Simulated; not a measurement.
# PbHg2, LDA: a self-consistent calculation at fixed positions

Program: an electronic-structure code (development build), plane waves with its own PAW datasets. The cell is a known structure type with other elements put in, then strained and with its atoms displaced. It was generated, and needn't be a real material.

## Input

Lengths are in Å, energies in eV and positions fractional. Keys for the starting density, mixing and convergence are left out.

```yaml
crystal:
  lattice:
    - [-0.033169, 3.369169, 3.476291]
    - [3.385055, -0.068975, 3.512097]
    - [3.478913, 3.498834, -0.162833]
  atoms:
    - { symbol: Pb, position: [0.995041, 0.001512, 0.004141] }
    - { symbol: Hg, position: [0.254965, 0.271275, 0.256533] }
    - { symbol: Hg, position: [0.771753, 0.731587, 0.723932] }
kpoints:
  mp_grid: { grid: [5, 5, 4], shift: [0.0, 0.0, 0.5] }
magnetization:
  spin_polarized: false
scf:
  occupations: { method: fermi_dirac, width: 0.0375 }
  lower_state_search: "off"
hamiltonian:
  pseudopotentials: { kind: paw }
  xc: lda
basis:
  ecutwfc: 420
```

## Result

- Free energy: -38646.8564 eV per cell, -12882.2855 eV per atom (its zero depends on the PAW datasets)
- Energy extrapolated to zero smearing: -38646.8534 eV per cell
- Valence electrons: 54
- k-points at the start of the run: 50
- Spin: not polarised

Electrons near each atom are the smooth valence density's integral over a sphere (radii in Å: Pb 1.40, Hg 1.40). The spheres may overlap, only waves up to 11 Å⁻¹ are summed, and the values aren't ionic charges.

| Atom | Electrons |
|---|---|
| Pb 1 | 12.06 |
| Hg 2 | 18.58 |
| Hg 3 | 18.57 |

Long-wave Fourier components of the smooth valence density, as its integral over the cell times exp(-iG·r), in electrons:

| h k l | d, Å | Re | Im |
|---|---|---|---|
| 0 0 1 | 4.184 | 6.63 | -0.45 |
| 0 1 0 | 4.037 | 5.79 | -0.06 |
| 1 0 0 | 3.984 | 11.1 | 0.16 |
| 1 1 1 | 3.937 | 14.6 | -0.20 |
| 1 1 0 | 3.570 | -19.4 | 2.82 |
| 1 0 1 | 3.464 | -19.2 | 0.67 |
| 0 1 1 | 3.447 | -18.5 | -1.72 |
| 0 1 -1 | 2.558 | 27.6 | -1.41 |
| 1 0 -1 | 2.525 | 26.7 | -2.69 |
| 1 1 2 | 2.463 | 25.7 | 0.41 |
| 1 2 1 | 2.437 | 25.2 | -0.87 |
| 1 -1 0 | 2.424 | 25.6 | -1.26 |
| 2 1 1 | 2.419 | 25.6 | -2.16 |
| 1 1 -1 | 2.200 | 5.49 | 0.15 |

This state isn't known to be the ground state.
